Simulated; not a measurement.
# NbZn11F24, PBE: a self-consistent calculation at fixed positions

Program: an electronic-structure code (development build), plane waves with its own PAW datasets. The cell is a crystal's, with a point defect. It was generated, and needn't be a real material.

## Input

Lengths are in Å, energies in eV and positions fractional. Keys for the starting density, mixing and convergence are left out.

```yaml
crystal:
  lattice:
    - [4.67924009, 4.67924009, 0.0]
    - [-4.67924009, 4.67924009, 0.0]
    - [0.0, 0.0, 9.26489539]
  atoms:
    - { symbol: Nb, position: [0.0, 0.0, 0.0], spin: 2.0 }
    - { symbol: Zn, position: [0.0, 0.0, 0.333333333] }
    - { symbol: Zn, position: [0.0, 0.0, 0.666666667] }
    - { symbol: Zn, position: [0.5, 0.5, 0.0] }
    - { symbol: Zn, position: [0.5, 0.5, 0.333333333] }
    - { symbol: Zn, position: [0.5, 0.5, 0.666666667] }
    - { symbol: Zn, position: [0.5, 0.0, 0.166666667] }
    - { symbol: Zn, position: [0.5, 0.0, 0.5] }
    - { symbol: Zn, position: [0.5, 0.0, 0.833333333] }
    - { symbol: Zn, position: [0.0, 0.5, 0.166666667] }
    - { symbol: Zn, position: [0.0, 0.5, 0.5] }
    - { symbol: Zn, position: [0.0, 0.5, 0.833333333] }
    - { symbol: F, position: [0.304, 0.0, 0.0] }
    - { symbol: F, position: [0.304, 0.0, 0.333333333] }
    - { symbol: F, position: [0.304, 0.0, 0.666666667] }
    - { symbol: F, position: [0.804, 0.5, 0.0] }
    - { symbol: F, position: [0.804, 0.5, 0.333333333] }
    - { symbol: F, position: [0.804, 0.5, 0.666666667] }
    - { symbol: F, position: [0.696, 0.0, 0.0] }
    - { symbol: F, position: [0.696, 0.0, 0.333333333] }
    - { symbol: F, position: [0.696, 0.0, 0.666666667] }
    - { symbol: F, position: [0.196, 0.5, 0.0] }
    - { symbol: F, position: [0.196, 0.5, 0.333333333] }
    - { symbol: F, position: [0.196, 0.5, 0.666666667] }
    - { symbol: F, position: [0.5, 0.696, 0.166666667] }
    - { symbol: F, position: [0.5, 0.696, 0.5] }
    - { symbol: F, position: [0.5, 0.696, 0.833333333] }
    - { symbol: F, position: [0.0, 0.196, 0.166666667] }
    - { symbol: F, position: [0.0, 0.196, 0.5] }
    - { symbol: F, position: [0.0, 0.196, 0.833333333] }
    - { symbol: F, position: [0.5, 0.304, 0.166666667] }
    - { symbol: F, position: [0.5, 0.304, 0.5] }
    - { symbol: F, position: [0.5, 0.304, 0.833333333] }
    - { symbol: F, position: [0.0, 0.804, 0.166666667] }
    - { symbol: F, position: [0.0, 0.804, 0.5] }
    - { symbol: F, position: [0.0, 0.804, 0.833333333] }
kpoints:
  mp_grid: { grid: [3, 3, 2], shift: [0.0, 0.0, 0.5] }
magnetization:
  spin_polarized: true
scf:
  occupations: { method: fermi_dirac }
hamiltonian:
  pseudopotentials: { kind: paw }
  xc: pbe
basis:
  ecutwfc: 420
total_charge: 1
```

## Result

- Free energy: -60484.0020 eV per cell, -1680.1112 eV per atom (its zero depends on the PAW datasets)
- Energy extrapolated to zero smearing: -60483.9239 eV per cell
- Valence electrons: 312
- k-points at the start of the run: 4
- Spin: collinear

Electrons near each atom are the smooth valence density's integral over a sphere (radii in Å: Nb 1.40, Zn 1.40, F 0.96). The spheres may overlap, only waves up to 11 Å⁻¹ are summed, and the values aren't ionic charges. The spin moments are the program's own, from other spheres that don't overlap.

| Atom | Electrons | Spin moment, μB |
|---|---|---|
| Nb 1 | 11.84 | 0.93 |
| Zn 2 | 11.65 | 0.00 |
| Zn 3 | 11.65 | 0.00 |
| Zn 4 | 11.64 | 0.00 |
| Zn 5 | 11.63 | 0.00 |
| Zn 6 | 11.63 | 0.00 |
| Zn 7 | 11.63 | 0.00 |
| Zn 8 | 11.64 | 0.00 |
| Zn 9 | 11.63 | 0.00 |
| Zn 10 | 11.63 | 0.00 |
| Zn 11 | 11.65 | 0.00 |
| Zn 12 | 11.63 | 0.00 |
| F 13 | 6.78 | 0.01 |
| F 14 | 6.74 | 0.00 |
| F 15 | 6.74 | 0.00 |
| F 16 | 6.74 | 0.00 |
| F 17 | 6.74 | 0.00 |
| F 18 | 6.74 | 0.00 |
| F 19 | 6.78 | 0.01 |
| F 20 | 6.74 | 0.00 |
| F 21 | 6.74 | 0.00 |
| F 22 | 6.74 | 0.00 |
| F 23 | 6.74 | 0.00 |
| F 24 | 6.74 | 0.00 |
| F 25 | 6.74 | 0.00 |
| F 26 | 6.74 | 0.00 |
| F 27 | 6.74 | 0.00 |
| F 28 | 6.78 | 0.03 |
| F 29 | 6.74 | 0.00 |
| F 30 | 6.78 | 0.03 |
| F 31 | 6.74 | 0.00 |
| F 32 | 6.74 | 0.00 |
| F 33 | 6.74 | 0.00 |
| F 34 | 6.78 | 0.03 |
| F 35 | 6.74 | 0.00 |
| F 36 | 6.78 | 0.03 |

Long-wave Fourier components of the smooth valence density, as its integral over the cell times exp(-iG·r), in electrons:

| h k l | d, Å | Re | Im |
|---|---|---|---|
| 0 0 1 | 9.265 | 0.27 | 0.00 |
| 0 1 0 | 6.617 | -0.08 | 0.00 |
| 0 1 1 | 5.385 | -0.35 | 0.00 |
| 0 1 -1 | 5.385 | -0.35 | 0.00 |
| 1 0 1 | 5.385 | -0.25 | 0.00 |
| 1 0 -1 | 5.385 | -0.25 | 0.00 |
| 1 1 0 | 4.679 | -0.49 | 0.00 |
| 1 -1 0 | 4.679 | -0.49 | 0.00 |
| 0 0 2 | 4.632 | -0.53 | 0.00 |
| 1 1 1 | 4.177 | -0.72 | 0.00 |
| 1 1 -1 | 4.177 | -0.72 | 0.00 |
| 1 -1 1 | 4.177 | -0.72 | 0.00 |
| 1 -1 -1 | 4.177 | -0.72 | 0.00 |
| 0 1 2 | 3.795 | -1.06 | 0.00 |

This state isn't known to be the ground state.
